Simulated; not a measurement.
# Br8Cu2Bi4, BLYP: a self-consistent calculation at fixed positions

Program: an electronic-structure code (development build), plane waves with its own PAW datasets. The cell is a known structure type with other elements put in, at an estimated volume. It was generated, and needn't be a real material.

## Input

Lengths are in Å, energies in eV and positions fractional. Keys for the starting density, mixing and convergence are left out.

```yaml
crystal:
  lattice:
    - [0.0, 7.24678, 0.0]
    - [7.820722, -3.62339, 0.0]
    - [0.0, 0.0, -7.23671]
  atoms:
    - { symbol: Br, position: [0.1496, 0.2992, 0.0] }
    - { symbol: Br, position: [0.3504, 0.7008, 0.5] }
    - { symbol: Br, position: [0.8504, 0.7008, 0.0] }
    - { symbol: Br, position: [0.6496, 0.2992, 0.5] }
    - { symbol: Br, position: [0.234, 0.0, 0.768] }
    - { symbol: Br, position: [0.266, 0.0, 0.268] }
    - { symbol: Br, position: [0.766, 0.0, 0.232] }
    - { symbol: Br, position: [0.734, 0.0, 0.732] }
    - { symbol: Cu, position: [0.0, 0.0, 0.0] }
    - { symbol: Cu, position: [0.5, 0.0, 0.5] }
    - { symbol: Bi, position: [0.3584, 0.7168, 0.0] }
    - { symbol: Bi, position: [0.1416, 0.2832, 0.5] }
    - { symbol: Bi, position: [0.6416, 0.2832, 0.0] }
    - { symbol: Bi, position: [0.8584, 0.7168, 0.5] }
kpoints:
  mp_grid: { grid: [3, 3, 3], shift: [0.0, 0.5, 0.5] }
magnetization:
  spin_polarized: false
scf:
  occupations: { method: cold, width: 0.1127 }
  lower_state_search: "off"
hamiltonian:
  pseudopotentials: { kind: paw }
  xc: blyp
basis:
  ecutwfc: 420
```

## Result

- Free energy: -85326.8878 eV per cell, -6094.7777 eV per atom (its zero depends on the PAW datasets)
- Energy extrapolated to zero smearing: -85326.8985 eV per cell
- Valence electrons: 154
- k-points at the start of the run: 8
- Spin: not polarised

Electrons near each atom are the smooth valence density's integral over a sphere (radii in Å: Br 1.40, Cu 1.40, Bi 1.40). The spheres may overlap, only waves up to 11 Å⁻¹ are summed, and the values aren't ionic charges.

| Atom | Electrons |
|---|---|
| Br 1 | 6.08 |
| Br 2 | 6.08 |
| Br 3 | 6.08 |
| Br 4 | 6.08 |
| Br 5 | 6.10 |
| Br 6 | 6.10 |
| Br 7 | 6.10 |
| Br 8 | 6.10 |
| Cu 9 | 18.78 |
| Cu 10 | 18.78 |
| Bi 11 | 12.58 |
| Bi 12 | 12.58 |
| Bi 13 | 12.58 |
| Bi 14 | 12.58 |

Long-wave Fourier components of the smooth valence density, as its integral over the cell times exp(-iG·r), in electrons:

| h k l | d, Å | Re | Im |
|---|---|---|---|
| 0 1 0 | 7.821 | 42.3 | 0.00 |
| 1 0 1 | 4.867 | 17.5 | 0.00 |
| 1 0 -1 | 4.867 | 17.5 | 0.00 |
| 1 -1 1 | 4.867 | 17.5 | 0.00 |
| 1 -1 -1 | 4.867 | 17.5 | 0.00 |
| 0 2 0 | 3.910 | -1.18 | 0.00 |
| 1 1 1 | 3.653 | 50.2 | 0.00 |
| 1 1 -1 | 3.653 | 50.2 | 0.00 |
| 1 -2 1 | 3.653 | 50.2 | 0.00 |
| 1 -2 -1 | 3.653 | 50.2 | 0.00 |
| 2 -1 0 | 3.623 | 68.6 | 0.00 |
| 0 0 2 | 3.618 | 68.9 | 0.00 |
| 2 0 0 | 3.288 | 5.99 | 0.00 |
| 2 -2 0 | 3.288 | 5.99 | 0.00 |

This state isn't known to be the ground state.
